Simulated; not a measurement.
# Ba4Sb8, PBE: a self-consistent calculation at fixed positions

Program: an electronic-structure code (development build), plane waves with its own PAW datasets. The cell is a slab in vacuum. It was generated, and needn't be a real material.

## Input

Lengths are in Å, energies in eV and positions fractional. Keys for the starting density, mixing and convergence are left out.

```yaml
crystal:
  lattice:
    - [10.064683, 0.0, 0.0]
    - [-1.111048, 6.500176, 0.0]
    - [0.0, 0.0, 23.08125186]
  atoms:
    - { symbol: Ba, position: [0.317307, 0.693636, 0.42418807] }
    - { symbol: Ba, position: [0.406345, 0.052508, 0.57393488] }
    - { symbol: Ba, position: [0.731874, 0.902783, 0.48391483] }
    - { symbol: Ba, position: [0.830106, 0.367111, 0.61167125] }
    - { symbol: Sb, position: [0.996399, 0.852847, 0.36826425] }
    - { symbol: Sb, position: [0.069688, 0.282304, 0.51391428] }
    - { symbol: Sb, position: [0.000996, 0.267279, 0.39041592] }
    - { symbol: Sb, position: [0.070603, 0.715913, 0.5362807] }
    - { symbol: Sb, position: [0.660798, 0.408266, 0.47558247] }
    - { symbol: Sb, position: [0.717914, 0.797756, 0.63173575] }
    - { symbol: Sb, position: [0.403591, 0.145666, 0.44499068] }
    - { symbol: Sb, position: [0.447597, 0.518174, 0.55826257] }
kpoints:
  mp_grid: { grid: [2, 3, 1], shift: [0.0, 0.5, 0.0] }
magnetization:
  spin_polarized: false
scf:
  occupations: { method: fermi_dirac, width: 0.0942 }
  lower_state_search: "off"
hamiltonian:
  pseudopotentials: { kind: paw }
  xc: pbe
efield:
  axis: 3
  dipole_correction: true
basis:
  ecutwfc: 420
```

## Result

- Free energy: -75676.5899 eV per cell, -6306.3825 eV per atom (its zero depends on the PAW datasets)
- Energy extrapolated to zero smearing: -75676.4402 eV per cell
- Valence electrons: 160
- k-points at the start of the run: 4
- Spin: not polarised

Electrons near each atom are the smooth valence density's integral over a sphere (radii in Å: Ba 1.40, Sb 1.40). The spheres may overlap, only waves up to 11 Å⁻¹ are summed, and the values aren't ionic charges.

| Atom | Electrons |
|---|---|
| Ba 1 | 7.38 |
| Ba 2 | 7.44 |
| Ba 3 | 7.37 |
| Ba 4 | 7.37 |
| Sb 5 | 12.97 |
| Sb 6 | 13.02 |
| Sb 7 | 12.99 |
| Sb 8 | 13.00 |
| Sb 9 | 13.06 |
| Sb 10 | 13.02 |
| Sb 11 | 13.17 |
| Sb 12 | 13.04 |

Long-wave Fourier components of the smooth valence density, as the integral over the cell of the density times exp(-iG·r), in electrons:

| h k l | d, Å | Re | Im |
|---|---|---|---|
| 0 0 1 | 23.081 | -138 | -1.58 |
| 0 0 2 | 11.541 | 84.2 | 2.08 |
| 1 0 0 | 9.921 | 10.8 | 5.11 |
| 1 0 1 | 9.114 | -18.3 | -16.8 |
| 1 0 -1 | 9.114 | 7.49 | 15.3 |
| 0 0 3 | 7.694 | -27.6 | -0.77 |
| 1 0 2 | 7.523 | 9.50 | 11.7 |
| 1 0 -2 | 7.523 | -22.3 | -28.5 |
| 0 1 0 | 6.500 | -5.36 | -2.49 |
| 0 1 1 | 6.257 | -1.20 | -2.11 |
| 0 1 -1 | 6.257 | 16.4 | 14.1 |
| 1 0 3 | 6.080 | 8.61 | 5.11 |
| 1 0 -3 | 6.080 | 21.7 | 22.7 |
| 1 -1 0 | 5.913 | 11.0 | -5.28 |

This state isn't known to be the ground state.
